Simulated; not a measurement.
# H2O4In2, r2SCAN: a self-consistent calculation at fixed positions

Program: an electronic-structure code (development build), plane waves with its own PAW datasets. The cell is strained, with displaced atoms. It was generated, and needn't be a real material.

## Input

Lengths are in Å, energies in eV and positions fractional. Keys for the starting density, mixing and convergence are left out.

```yaml
crystal:
  lattice:
    - [5.453321, -0.088363, -0.012831]
    - [-0.076603, 4.633309, -0.004893]
    - [-0.007977, -0.003509, 3.271425]
  atoms:
    - { symbol: H, position: [0.519218, 0.214554, 0.980483] }
    - { symbol: H, position: [0.026296, 0.78299, 0.499276] }
    - { symbol: O, position: [0.63885, 0.031444, 0.011042] }
    - { symbol: O, position: [0.134142, 0.986582, 0.494439] }
    - { symbol: O, position: [0.365468, 0.476212, 0.006128] }
    - { symbol: O, position: [0.869707, 0.518208, 0.501972] }
    - { symbol: In, position: [0.998936, 0.268779, 0.998426] }
    - { symbol: In, position: [0.506519, 0.736164, 0.483867] }
kpoints:
  mp_grid: { grid: [4, 4, 6], shift: [0.0, 0.5, 0.0] }
magnetization:
  spin_polarized: false
scf:
  occupations: { method: fermi_dirac }
  lower_state_search: "off"
hamiltonian:
  pseudopotentials: { kind: paw }
  xc: r2scan
basis:
  ecutwfc: 500
```

## Result

- Free energy: -13531.7855 eV per cell, -1691.4732 eV per atom (its zero depends on the PAW datasets)
- Energy extrapolated to zero smearing: -13531.7855 eV per cell
- Valence electrons: 52
- k-points at the start of the run: 48
- Spin: not polarised

Electrons near each atom are the smooth valence density's integral over a sphere (radii in Å: H 0.66, O 0.95, In 1.40). The spheres may overlap, only waves up to 11 Å⁻¹ are summed, and the values aren't ionic charges.

| Atom | Electrons |
|---|---|
| H 1 | 0.83 |
| H 2 | 0.84 |
| O 3 | 5.81 |
| O 4 | 5.79 |
| O 5 | 5.72 |
| O 6 | 5.73 |
| In 7 | 11.54 |
| In 8 | 11.45 |

Long-wave Fourier components of the smooth valence density, as the integral over the cell of the density times exp(-iG·r), in electrons:

| h k l | d, Å | Re | Im |
|---|---|---|---|
| 1 0 0 | 5.451 | 0.26 | 0.46 |
| 0 1 0 | 4.631 | -1.81 | -0.78 |
| 1 -1 0 | 3.588 | -0.21 | 14.1 |
| 1 1 0 | 3.474 | -0.22 | -13.7 |
| 0 0 1 | 3.271 | 0.02 | -1.29 |
| 1 0 -1 | 2.811 | 1.75 | -0.99 |
| 1 0 1 | 2.799 | 1.68 | 0.95 |
| 2 0 0 | 2.725 | 12.7 | -0.65 |
| 0 1 -1 | 2.675 | -0.97 | -16.4 |
| 0 1 1 | 2.669 | 0.45 | -16.9 |
| 1 -1 -1 | 2.419 | -2.54 | 11.1 |
| 1 -1 1 | 2.416 | -0.98 | 10.9 |
| 1 1 -1 | 2.387 | -0.45 | 11.6 |
| 2 -1 0 | 2.383 | -1.78 | -14.9 |

This state isn't known to be the ground state.
